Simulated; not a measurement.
# Se12Mo4, r2SCAN: a self-consistent calculation at fixed positions

Program: an electronic-structure code (development build), plane waves with its own PAW datasets. The cell is a known structure type with other elements put in, at an estimated volume. It was generated, and needn't be a real material.

## Input

Lengths are in Å, energies in eV and positions fractional. Keys for the starting density, mixing and convergence are left out.

```yaml
crystal:
  lattice:
    - [3.008551, 4.828442, 0.0]
    - [3.008551, -4.828442, 0.0]
    - [0.204463, 0.0, -11.713611]
  atoms:
    - { symbol: Se, position: [0.982, 0.648, 0.613] }
    - { symbol: Se, position: [0.352, 0.018, 0.887] }
    - { symbol: Se, position: [0.018, 0.352, 0.387] }
    - { symbol: Se, position: [0.648, 0.982, 0.113] }
    - { symbol: Mo, position: [0.025, 0.975, 0.75] }
    - { symbol: Mo, position: [0.975, 0.025, 0.25] }
    - { symbol: Se, position: [0.687, 0.013, 0.637] }
    - { symbol: Se, position: [0.987, 0.313, 0.863] }
    - { symbol: Se, position: [0.313, 0.987, 0.363] }
    - { symbol: Se, position: [0.013, 0.687, 0.137] }
    - { symbol: Mo, position: [0.309, 0.691, 0.75] }
    - { symbol: Mo, position: [0.691, 0.309, 0.25] }
    - { symbol: Se, position: [0.347, 0.353, 0.637] }
    - { symbol: Se, position: [0.647, 0.653, 0.863] }
    - { symbol: Se, position: [0.653, 0.647, 0.363] }
    - { symbol: Se, position: [0.353, 0.347, 0.137] }
kpoints:
  mp_grid: { grid: [4, 4, 2], shift: [0.0, 0.0, 0.5] }
magnetization:
  spin_polarized: false
scf:
  occupations: { method: fermi_dirac }
  lower_state_search: "off"
hamiltonian:
  pseudopotentials: { kind: paw }
  xc: r2scan
basis:
  ecutwfc: 500
```

## Result

- Free energy: -85609.0289 eV per cell, -5350.5643 eV per atom (its zero depends on the PAW datasets)
- Energy extrapolated to zero smearing: -85608.8163 eV per cell
- Valence electrons: 248
- k-points at the start of the run: 10
- Spin: not polarised

Electrons near each atom are the smooth valence density's integral over a sphere (radii in Å: Se 1.40, Mo 1.40). The spheres may overlap, only waves up to 11 Å⁻¹ are summed, and the values aren't ionic charges.

| Atom | Electrons |
|---|---|
| Se 1 | 15.14 |
| Se 2 | 15.14 |
| Se 3 | 15.14 |
| Se 4 | 15.14 |
| Mo 5 | 13.05 |
| Mo 6 | 13.05 |
| Se 7 | 15.10 |
| Se 8 | 15.10 |
| Se 9 | 15.10 |
| Se 10 | 15.10 |
| Mo 11 | 13.04 |
| Mo 12 | 13.04 |
| Se 13 | 15.11 |
| Se 14 | 15.11 |
| Se 15 | 15.11 |
| Se 16 | 15.11 |

Long-wave Fourier components of the smooth valence density, as its integral over the cell times exp(-iG·r), in electrons:

| h k l | d, Å | Re | Im |
|---|---|---|---|
| 0 0 2 | 5.857 | -55.3 | 0.00 |
| 0 1 0 | 5.106 | 9.24 | 0.00 |
| 1 0 0 | 5.106 | 9.24 | 0.00 |
| 1 -1 0 | 4.828 | 6.56 | 0.00 |
| 0 1 1 | 4.707 | -6.68 | 0.00 |
| 1 0 1 | 4.707 | 6.68 | 0.00 |
| 0 1 -1 | 4.656 | 23.8 | 0.00 |
| 1 0 -1 | 4.656 | -23.8 | 0.00 |
| 1 -1 1 | 4.464 | -14.9 | 0.00 |
| 1 -1 -1 | 4.464 | 14.9 | 0.00 |
| 0 1 2 | 3.877 | -5.01 | 0.00 |
| 1 0 2 | 3.877 | -5.01 | 0.00 |
| 0 1 -2 | 3.821 | -11.6 | 0.00 |
| 1 0 -2 | 3.821 | -11.6 | 0.00 |

This state isn't known to be the ground state.
